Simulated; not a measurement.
# S4GeHgCu2, PBE with spin-orbit coupling: a self-consistent calculation at fixed positions

Program: an electronic-structure code (development build), plane waves with its own PAW datasets. The cell is strained, with displaced atoms. It was generated, and needn't be a real material.

## Input

Lengths are in Å, energies in eV and positions fractional. Keys for the starting density, mixing and convergence are left out.

```yaml
crystal:
  lattice:
    - [0.092242, 4.905767, -0.157485]
    - [5.537219, 0.092242, -0.083883]
    - [2.895309, 2.650286, -5.425318]
  atoms:
    - { symbol: S, position: [0.409246, 0.408087, 0.72742] }
    - { symbol: S, position: [0.591474, 0.1254, 0.261286] }
    - { symbol: S, position: [0.86686, 0.858431, 0.744971] }
    - { symbol: S, position: [0.124073, 0.607566, 0.271338] }
    - { symbol: Ge, position: [0.481588, 0.504389, 0.988192] }
    - { symbol: Hg, position: [0.037457, 0.999681, 0.984087] }
    - { symbol: Cu, position: [0.772694, 0.275038, 0.49936], spin: 1, spin_axis: [0.43237, 0.39578, -0.81019] }
    - { symbol: Cu, position: [0.226606, 0.741266, 0.523066], spin: 1, spin_axis: [0.43237, 0.39578, -0.81019] }
kpoints:
  mp_grid: { grid: [4, 4, 4], shift: [0.0, 0.0, 0.0] }
magnetization:
  noncollinear: true
  spin_orbit: true
scf:
  occupations: { method: fermi_dirac }
hamiltonian:
  pseudopotentials: { kind: paw_fr }
  xc: pbe
basis:
  ecutwfc: 420
```

## Result

- Free energy: -35009.2337 eV per cell, -4376.1542 eV per atom (its zero depends on the PAW datasets)
- Energy extrapolated to zero smearing: -35009.2304 eV per cell
- Valence electrons: 96
- k-points at the start of the run: 64
- Spin: spinor wavefunctions, with every site's spin moment under 0.01 μB

Electrons near each atom are the smooth valence density's integral over a sphere (radii in Å: S 1.32, Ge 1.40, Hg 1.40, Cu 1.40). The spheres may overlap, only waves up to 11 Å⁻¹ are summed, and the values aren't ionic charges.

| Atom | Electrons |
|---|---|
| S 1 | 5.73 |
| S 2 | 5.45 |
| S 3 | 5.69 |
| S 4 | 5.76 |
| Ge 5 | 13.37 |
| Hg 6 | 18.87 |
| Cu 7 | 19.09 |
| Cu 8 | 19.17 |

Long-wave Fourier components of the smooth valence density, as its integral over the cell times exp(-iG·r), in electrons:

| h k l | d, Å | Re | Im |
|---|---|---|---|
| 0 0 1 | 5.295 | -7.25 | 4.95 |
| 0 1 1 | 4.963 | 4.92 | 0.50 |
| 0 1 0 | 4.847 | -0.15 | 1.17 |
| 1 0 1 | 4.550 | 0.94 | -3.79 |
| 1 0 0 | 4.347 | 7.55 | -4.73 |
| 1 1 1 | 3.731 | -5.96 | 4.25 |
| 1 -1 0 | 3.607 | -7.04 | -4.10 |
| 1 1 2 | 3.147 | 51.6 | -15.0 |
| 1 -1 1 | 3.017 | 50.9 | 10.3 |
| 0 1 2 | 3.015 | 4.22 | 0.94 |
| 1 1 0 | 2.961 | 49.3 | 6.48 |
| 1 0 2 | 2.949 | 3.80 | -2.45 |
| 1 -1 -1 | 2.946 | 49.7 | -9.86 |
| 0 1 -1 | 2.938 | 9.25 | 0.25 |

This state isn't known to be the ground state.
